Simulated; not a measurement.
# GeGa4O8, PBE: a self-consistent calculation at fixed positions

Program: an electronic-structure code (development build), plane waves with its own PAW datasets. The cell is disordered. It was generated, and needn't be a real material.

## Input

Lengths are in Å, energies in eV and positions fractional. Keys for the starting density, mixing and convergence are left out.

```yaml
crystal:
  lattice:
    - [5.23186, 0.202994, -0.332224]
    - [0.335394, 5.737092, 0.6491]
    - [-0.950026, 0.454545, 4.882662]
  atoms:
    - { symbol: Ge, position: [0.340151, 0.351238, 0.130319] }
    - { symbol: Ga, position: [0.308281, 0.587941, 0.534131] }
    - { symbol: Ga, position: [0.85703, 0.389441, 0.272864] }
    - { symbol: Ga, position: [0.06082, 0.989294, 0.16035] }
    - { symbol: Ga, position: [0.753781, 0.003219, 0.638872] }
    - { symbol: O, position: [0.464408, 0.040329, 0.957307] }
    - { symbol: O, position: [0.333636, 0.188151, 0.574076] }
    - { symbol: O, position: [0.005185, 0.660694, 0.934429] }
    - { symbol: O, position: [0.374204, 0.739495, 0.070851] }
    - { symbol: O, position: [0.710148, 0.810567, 0.244317] }
    - { symbol: O, position: [0.63431, 0.674366, 0.882574] }
    - { symbol: O, position: [0.994366, 0.390143, 0.742351] }
    - { symbol: O, position: [0.198956, 0.91171, 0.702204] }
kpoints:
  mp_grid: { grid: [4, 3, 4], shift: [0.0, 0.0, 0.0] }
magnetization:
  spin_polarized: false
scf:
  occupations: { method: fermi_dirac }
  lower_state_search: "off"
hamiltonian:
  pseudopotentials: { kind: paw }
  xc: pbe
basis:
  ecutwfc: 420
```

## Result

- Free energy: -23939.6319 eV per cell, -1841.5101 eV per atom (its zero depends on the PAW datasets)
- Energy extrapolated to zero smearing: -23939.5334 eV per cell
- Valence electrons: 114
- k-points at the start of the run: 26
- Spin: not polarised

Electrons near each atom are the smooth valence density's integral over a sphere (radii in Å: Ge 1.40, Ga 1.40, O 0.95). The spheres may overlap, only waves up to 11 Å⁻¹ are summed, and the values aren't ionic charges.

| Atom | Electrons |
|---|---|
| Ge 1 | 12.90 |
| Ga 2 | 11.85 |
| Ga 3 | 11.86 |
| Ga 4 | 11.92 |
| Ga 5 | 11.76 |
| O 6 | 5.41 |
| O 7 | 5.46 |
| O 8 | 5.43 |
| O 9 | 5.43 |
| O 10 | 5.42 |
| O 11 | 5.44 |
| O 12 | 5.42 |
| O 13 | 5.44 |

Long-wave Fourier components of the smooth valence density, as the integral over the cell of the density times exp(-iG·r), in electrons:

| h k l | d, Å | Re | Im |
|---|---|---|---|
| 0 1 0 | 5.621 | 1.06 | 2.32 |
| 1 0 0 | 5.030 | 3.07 | -10.1 |
| 0 0 1 | 4.722 | 6.74 | -5.62 |
| 0 1 1 | 4.082 | -6.58 | 12.2 |
| 1 1 0 | 4.047 | -0.72 | 4.58 |
| 1 0 -1 | 4.030 | -0.24 | 1.11 |
| 1 -1 0 | 3.507 | 4.38 | 9.75 |
| 1 -1 -1 | 3.393 | 12.4 | -2.97 |
| 0 1 -1 | 3.279 | 9.01 | -3.33 |
| 1 1 -1 | 3.169 | 0.23 | -1.44 |
| 1 0 1 | 3.054 | -0.95 | -6.14 |
| 1 1 1 | 2.985 | -13.3 | -12.1 |
| 0 2 0 | 2.811 | 11.8 | 8.50 |
| 0 2 1 | 2.687 | 9.58 | 11.2 |

This state isn't known to be the ground state.
